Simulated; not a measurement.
# La4Sn10, PBE: a self-consistent calculation at fixed positions

Program: an electronic-structure code (development build), plane waves with its own PAW datasets. The cell is strained, with displaced atoms. It was generated, and needn't be a real material.

## Input

Lengths are in Å, energies in eV and positions fractional. Keys for the starting density, mixing and convergence are left out.

```yaml
crystal:
  lattice:
    - [4.605881, 0.004924, -0.025655]
    - [2.283868, -17.70801, -0.074791]
    - [0.026027, -0.016228, -4.658899]
  atoms:
    - { symbol: La, position: [0.439608, 0.147097, 0.964267] }
    - { symbol: La, position: [0.525403, 0.848164, 0.041408] }
    - { symbol: La, position: [0.281359, 0.404253, 0.0198] }
    - { symbol: La, position: [0.701999, 0.585185, 0.989853] }
    - { symbol: Sn, position: [0.932931, 0.012583, 0.992901] }
    - { symbol: Sn, position: [0.507235, 0.999163, 0.517948] }
    - { symbol: Sn, position: [0.150828, 0.719084, 0.012411] }
    - { symbol: Sn, position: [0.864928, 0.278623, 0.005371] }
    - { symbol: Sn, position: [0.406868, 0.274323, 0.479506] }
    - { symbol: Sn, position: [0.650711, 0.721792, 0.494106] }
    - { symbol: Sn, position: [0.084704, 0.857901, 0.498097] }
    - { symbol: Sn, position: [0.940258, 0.131144, 0.550694] }
    - { symbol: Sn, position: [0.19182, 0.556874, 0.497963] }
    - { symbol: Sn, position: [0.803603, 0.446662, 0.511448] }
kpoints:
  mp_grid: { grid: [4, 1, 4], shift: [0.0, 0.0, 0.0] }
magnetization:
  spin_polarized: false
scf:
  occupations: { method: fermi_dirac }
  lower_state_search: "off"
hamiltonian:
  pseudopotentials: { kind: paw }
  xc: pbe
basis:
  ecutwfc: 420
```

## Result

- Free energy: -85249.5002 eV per cell, -6089.2500 eV per atom (its zero depends on the PAW datasets)
- Energy extrapolated to zero smearing: -85249.3990 eV per cell
- Valence electrons: 184
- k-points at the start of the run: 10
- Spin: not polarised

Electrons near each atom are the smooth valence density's integral over a sphere (radii in Å: La 1.40, Sn 1.40). The spheres may overlap, only waves up to 11 Å⁻¹ are summed, and the values aren't ionic charges.

| Atom | Electrons |
|---|---|
| La 1 | 8.37 |
| La 2 | 8.34 |
| La 3 | 8.28 |
| La 4 | 8.27 |
| Sn 5 | 12.25 |
| Sn 6 | 12.21 |
| Sn 7 | 12.26 |
| Sn 8 | 12.27 |
| Sn 9 | 12.27 |
| Sn 10 | 12.26 |
| Sn 11 | 12.26 |
| Sn 12 | 12.31 |
| Sn 13 | 12.31 |
| Sn 14 | 12.33 |

Long-wave Fourier components of the smooth valence density, as the integral over the cell of the density times exp(-iG·r), in electrons:

| h k l | d, Å | Re | Im |
|---|---|---|---|
| 0 1 0 | 17.710 | 4.53 | -0.61 |
| 0 2 0 | 8.855 | -4.48 | -3.19 |
| 0 3 0 | 5.903 | 2.02 | -4.05 |
| 0 0 1 | 4.659 | -15.5 | 1.96 |
| 1 0 0 | 4.569 | 7.50 | 3.97 |
| 1 1 0 | 4.566 | 6.19 | 2.90 |
| 0 1 1 | 4.513 | 6.86 | 1.62 |
| 0 1 -1 | 4.498 | -1.81 | -6.38 |
| 0 4 0 | 4.428 | 17.3 | -6.55 |
| 1 -1 0 | 4.294 | -6.61 | 2.15 |
| 1 2 0 | 4.288 | 10.0 | 2.08 |
| 0 2 1 | 4.135 | -4.25 | 3.29 |
| 0 2 -1 | 4.111 | -18.0 | -5.86 |
| 1 -2 0 | 3.865 | 2.51 | 7.35 |

This state isn't known to be the ground state.
